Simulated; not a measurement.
# Zr2W4, r2SCAN: a self-consistent calculation at fixed positions

Program: an electronic-structure code (development build), plane waves with its own PAW datasets. The cell is a known structure type with other elements put in, at an estimated volume. It was generated, and needn't be a real material.

## Input

Lengths are in Å, energies in eV and positions fractional. Keys for the starting density, mixing and convergence are left out.

```yaml
crystal:
  lattice:
    - [0.0, 3.72532808, 3.72532808]
    - [3.72532808, 0.0, 3.72532808]
    - [3.72532808, 3.72532808, 0.0]
  atoms:
    - { symbol: Zr, position: [0.0, 0.0, 0.0] }
    - { symbol: Zr, position: [0.25, 0.25, 0.25] }
    - { symbol: W, position: [0.625, 0.625, 0.625] }
    - { symbol: W, position: [0.125, 0.625, 0.625] }
    - { symbol: W, position: [0.625, 0.625, 0.125] }
    - { symbol: W, position: [0.625, 0.125, 0.625] }
kpoints:
  mp_grid: { grid: [4, 4, 4], shift: [0.0, 0.0, 0.0] }
magnetization:
  spin_polarized: false
scf:
  occupations: { method: fermi_dirac }
  lower_state_search: "off"
hamiltonian:
  pseudopotentials: { kind: paw }
  xc: r2scan
basis:
  ecutwfc: 500
```

## Result

- Free energy: -49979.8058 eV per cell, -8329.9676 eV per atom (its zero depends on the PAW datasets)
- Energy extrapolated to zero smearing: -49979.7841 eV per cell
- Valence electrons: 80
- k-points at the start of the run: 8
- Spin: not polarised

Electrons near each atom are the smooth valence density's integral over a sphere (radii in Å: Zr 1.40, W 1.40). The spheres may overlap, only waves up to 11 Å⁻¹ are summed, and the values aren't ionic charges.

| Atom | Electrons |
|---|---|
| Zr 1 | 10.09 |
| Zr 2 | 10.09 |
| W 3 | 12.88 |
| W 4 | 12.88 |
| W 5 | 12.88 |
| W 6 | 12.88 |

Long-wave Fourier components of the smooth valence density, as its integral over the cell times exp(-iG·r), in electrons:

| h k l | d, Å | Re | Im |
|---|---|---|---|
| 0 0 1 | 4.302 | -6.00 | 6.00 |
| 0 1 0 | 4.302 | -6.00 | 6.00 |
| 1 0 0 | 4.302 | -6.00 | 6.00 |
| 1 1 1 | 4.302 | -6.00 | -6.00 |
| 0 1 -1 | 2.634 | 9.98 | 0.00 |
| 1 0 -1 | 2.634 | 9.98 | 0.00 |
| 1 1 2 | 2.634 | 9.98 | 0.00 |
| 1 2 1 | 2.634 | 9.98 | 0.00 |
| 1 -1 0 | 2.634 | 9.98 | 0.00 |
| 2 1 1 | 2.634 | 9.98 | 0.00 |
| 0 1 2 | 2.247 | 10.7 | 10.7 |
| 0 2 1 | 2.247 | 10.7 | 10.7 |
| 1 0 2 | 2.247 | 10.7 | 10.7 |
| 1 1 -1 | 2.247 | 10.7 | -10.7 |

This state isn't known to be the ground state.
